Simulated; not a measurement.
# Si2CaCu2, PBE: a self-consistent calculation at fixed positions

Program: an electronic-structure code (development build), plane waves with its own PAW datasets. The cell is strained, with displaced atoms. It was generated, and needn't be a real material.

## Input

Lengths are in Å, energies in eV and positions fractional. Keys for the starting density, mixing and convergence are left out.

```yaml
crystal:
  lattice:
    - [-0.01131, 4.064466, 0.052208]
    - [4.014211, -0.01131, -0.005832]
    - [2.008669, 1.961964, -4.999124]
  atoms:
    - { symbol: Si, position: [0.387412, 0.38988, 0.229804] }
    - { symbol: Si, position: [0.61978, 0.620842, 0.769374] }
    - { symbol: Ca, position: [0.007081, 0.993444, 0.989005] }
    - { symbol: Cu, position: [0.755997, 0.241051, 0.500751] }
    - { symbol: Cu, position: [0.249353, 0.743457, 0.499534] }
kpoints:
  mp_grid: { grid: [5, 5, 4], shift: [0.5, 0.0, 0.0] }
magnetization:
  spin_polarized: false
scf:
  occupations: { method: gaussian, width: 0.0566 }
  lower_state_search: "off"
hamiltonian:
  pseudopotentials: { kind: paw }
  xc: pbe
basis:
  ecutwfc: 420
```

## Result

- Free energy: -16340.8168 eV per cell, -3268.1634 eV per atom (its zero depends on the PAW datasets)
- Energy extrapolated to zero smearing: -16340.8148 eV per cell
- Valence electrons: 56
- k-points at the start of the run: 51
- Spin: not polarised

Electrons near each atom are the smooth valence density's integral over a sphere (radii in Å: Si 1.40, Ca 1.40, Cu 1.40). The spheres may overlap, only waves up to 11 Å⁻¹ are summed, and the values aren't ionic charges.

| Atom | Electrons |
|---|---|
| Si 1 | 3.54 |
| Si 2 | 3.57 |
| Ca 3 | 8.54 |
| Cu 4 | 18.65 |
| Cu 5 | 18.65 |

Long-wave Fourier components of the smooth valence density, as its integral over the cell times exp(-iG·r), in electrons:

| h k l | d, Å | Re | Im |
|---|---|---|---|
| 0 0 1 | 5.021 | -25.8 | 0.58 |
| 1 0 0 | 3.801 | 4.62 | -0.25 |
| 1 0 1 | 3.733 | 3.15 | 0.23 |
| 0 1 1 | 3.731 | 3.79 | 0.81 |
| 0 1 0 | 3.724 | 4.19 | 0.38 |
| 1 -1 0 | 2.864 | -21.2 | 1.44 |
| 1 1 1 | 2.848 | -21.2 | -0.64 |
| 1 0 -1 | 2.617 | 5.19 | -0.57 |
| 0 1 2 | 2.574 | 5.44 | 0.84 |
| 0 1 -1 | 2.567 | 5.19 | -0.18 |
| 1 0 2 | 2.552 | 6.18 | 0.42 |
| 0 0 2 | 2.510 | 30.1 | 0.60 |
| 1 -1 -1 | 2.509 | 31.3 | -2.45 |
| 1 1 0 | 2.494 | 31.2 | 0.82 |

This state isn't known to be the ground state.
